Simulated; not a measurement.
# Lu4As4Si4, a composed functional: a self-consistent calculation at fixed positions

Program: an electronic-structure code (development build), plane waves with its own PAW datasets. The cell is a known structure type with other elements put in, at an estimated volume. It was generated, and needn't be a real material.

## Input

Lengths are in Å, energies in eV and positions fractional. Keys for the starting density, mixing and convergence are left out.

```yaml
crystal:
  lattice:
    - [7.08613, 0.0, 0.0]
    - [0.0, 4.335512, 0.0]
    - [0.0, 0.0, 7.566493]
  atoms:
    - { symbol: Lu, position: [0.006, 0.25, 0.6978] }
    - { symbol: Lu, position: [0.494, 0.75, 0.1978] }
    - { symbol: Lu, position: [0.506, 0.25, 0.8022] }
    - { symbol: Lu, position: [0.994, 0.75, 0.3022] }
    - { symbol: As, position: [0.193, 0.25, 0.086] }
    - { symbol: As, position: [0.307, 0.75, 0.586] }
    - { symbol: As, position: [0.693, 0.25, 0.414] }
    - { symbol: As, position: [0.807, 0.75, 0.914] }
    - { symbol: Si, position: [0.305, 0.25, 0.431] }
    - { symbol: Si, position: [0.195, 0.75, 0.931] }
    - { symbol: Si, position: [0.805, 0.25, 0.069] }
    - { symbol: Si, position: [0.695, 0.75, 0.569] }
kpoints:
  mp_grid: { grid: [3, 4, 3], shift: [0.0, 0.0, 0.5] }
magnetization:
  spin_polarized: false
scf:
  occupations: { method: fermi_dirac }
  lower_state_search: "off"
hamiltonian:
  pseudopotentials: { kind: paw }
  xc: { exchange: { b88: 0.31, slater: 0.69 }, correlation: pbe }
basis:
  ecutwfc: 420
```

## Result

- Free energy: -79630.0456 eV per cell, -6635.8371 eV per atom (its zero depends on the PAW datasets)
- Energy extrapolated to zero smearing: -79629.9260 eV per cell
- Valence electrons: 176
- k-points at the start of the run: 12
- Spin: not polarised

Electrons near each atom are the smooth valence density's integral over a sphere (radii in Å: Lu 1.40, As 1.40, Si 1.40). The spheres may overlap, only waves up to 11 Å⁻¹ are summed, and the values aren't ionic charges.

| Atom | Electrons |
|---|---|
| Lu 1 | 22.89 |
| Lu 2 | 22.89 |
| Lu 3 | 22.89 |
| Lu 4 | 22.89 |
| As 5 | 14.20 |
| As 6 | 14.20 |
| As 7 | 14.20 |
| As 8 | 14.20 |
| Si 9 | 3.37 |
| Si 10 | 3.37 |
| Si 11 | 3.37 |
| Si 12 | 3.37 |

Long-wave Fourier components of the smooth valence density, as its integral over the cell times exp(-iG·r), in electrons:

| h k l | d, Å | Re | Im |
|---|---|---|---|
| 1 0 1 | 5.172 | -9.11 | 0.00 |
| 1 0 -1 | 5.172 | -9.11 | 0.00 |
| 0 0 2 | 3.783 | -34.9 | 0.00 |
| 0 1 1 | 3.762 | 46.5 | 0.00 |
| 0 1 -1 | 3.762 | -46.5 | 0.00 |
| 2 0 0 | 3.543 | 36.5 | 0.00 |
| 1 0 2 | 3.337 | -33.1 | 0.00 |
| 1 0 -2 | 3.337 | 33.1 | 0.00 |
| 1 1 1 | 3.323 | -28.7 | 0.00 |
| 1 1 -1 | 3.323 | -28.7 | 0.00 |
| 1 -1 1 | 3.323 | 28.7 | 0.00 |
| 1 -1 -1 | 3.323 | 28.7 | 0.00 |
| 2 0 1 | 3.209 | -7.68 | 0.00 |
| 2 0 -1 | 3.209 | 7.68 | 0.00 |

This state isn't known to be the ground state.
